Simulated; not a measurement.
# SnZr2Sb3, a composed functional: a self-consistent calculation at fixed positions

Program: an electronic-structure code (development build), plane waves with its own PAW datasets. The cell is a known structure type with other elements put in, at an estimated volume, with no exact symmetry. It was generated, and needn't be a real material.

## Input

Lengths are in Å, energies in eV and positions fractional. Keys for the starting density, mixing and convergence are left out.

```yaml
crystal:
  lattice:
    - [4.12147152, -0.05193372, 0.13486047]
    - [-0.05193372, 4.07936593, -0.15331]
    - [0.2976588, -0.3383803, 8.71825247]
  atoms:
    - { symbol: Sn, position: [0.005912, 0.020285, 0.006363] }
    - { symbol: Zr, position: [0.009716, 0.498298, 0.726839] }
    - { symbol: Zr, position: [0.51728, 0.018025, 0.263606] }
    - { symbol: Sb, position: [0.487782, 0.500306, 0.992712] }
    - { symbol: Sb, position: [0.957801, 0.521052, 0.394242] }
    - { symbol: Sb, position: [0.484475, 0.997652, 0.613996] }
kpoints:
  mp_grid: { grid: [5, 5, 2], shift: [0.5, 0.0, 0.0] }
magnetization:
  spin_polarized: false
scf:
  occupations: { method: fermi_dirac }
  lower_state_search: "off"
hamiltonian:
  pseudopotentials: { kind: paw }
  xc: { exchange: { rpbe: 0.52, rpw86: 0.48 }, correlation: lda }
basis:
  ecutwfc: 420
```

## Result

- Free energy: -34325.7742 eV per cell, -5720.9624 eV per atom (its zero depends on the PAW datasets)
- Energy extrapolated to zero smearing: -34325.7348 eV per cell
- Valence electrons: 83
- k-points at the start of the run: 26
- Spin: not polarised

Electrons near each atom are the smooth valence density's integral over a sphere (radii in Å: Sn 1.40, Zr 1.40, Sb 1.40). The spheres may overlap, only waves up to 11 Å⁻¹ are summed, and the values aren't ionic charges.

| Atom | Electrons |
|---|---|
| Sn 1 | 12.49 |
| Zr 2 | 10.02 |
| Zr 3 | 10.00 |
| Sb 4 | 13.35 |
| Sb 5 | 13.25 |
| Sb 6 | 13.26 |

Long-wave Fourier components of the smooth valence density, as its integral over the cell times exp(-iG·r), in electrons:

| h k l | d, Å | Re | Im |
|---|---|---|---|
| 0 0 1 | 8.686 | 2.83 | 0.59 |
| 0 0 2 | 4.343 | 9.98 | -0.99 |
| 1 0 0 | 4.114 | -1.07 | 1.01 |
| 0 1 0 | 4.070 | -0.83 | -0.61 |
| 1 0 1 | 3.816 | 2.38 | -1.84 |
| 0 1 -1 | 3.796 | -0.08 | -0.07 |
| 1 0 -1 | 3.627 | -4.87 | -3.00 |
| 0 1 1 | 3.583 | -0.19 | -4.21 |
| 1 0 2 | 3.089 | -3.15 | 12.5 |
| 0 1 -2 | 3.087 | -0.82 | 16.6 |
| 1 -1 0 | 2.925 | -11.5 | -2.27 |
| 0 0 3 | 2.895 | 28.5 | -0.07 |
| 1 0 -2 | 2.893 | 3.45 | -13.5 |
| 0 1 2 | 2.864 | -2.74 | -15.7 |

This state isn't known to be the ground state.
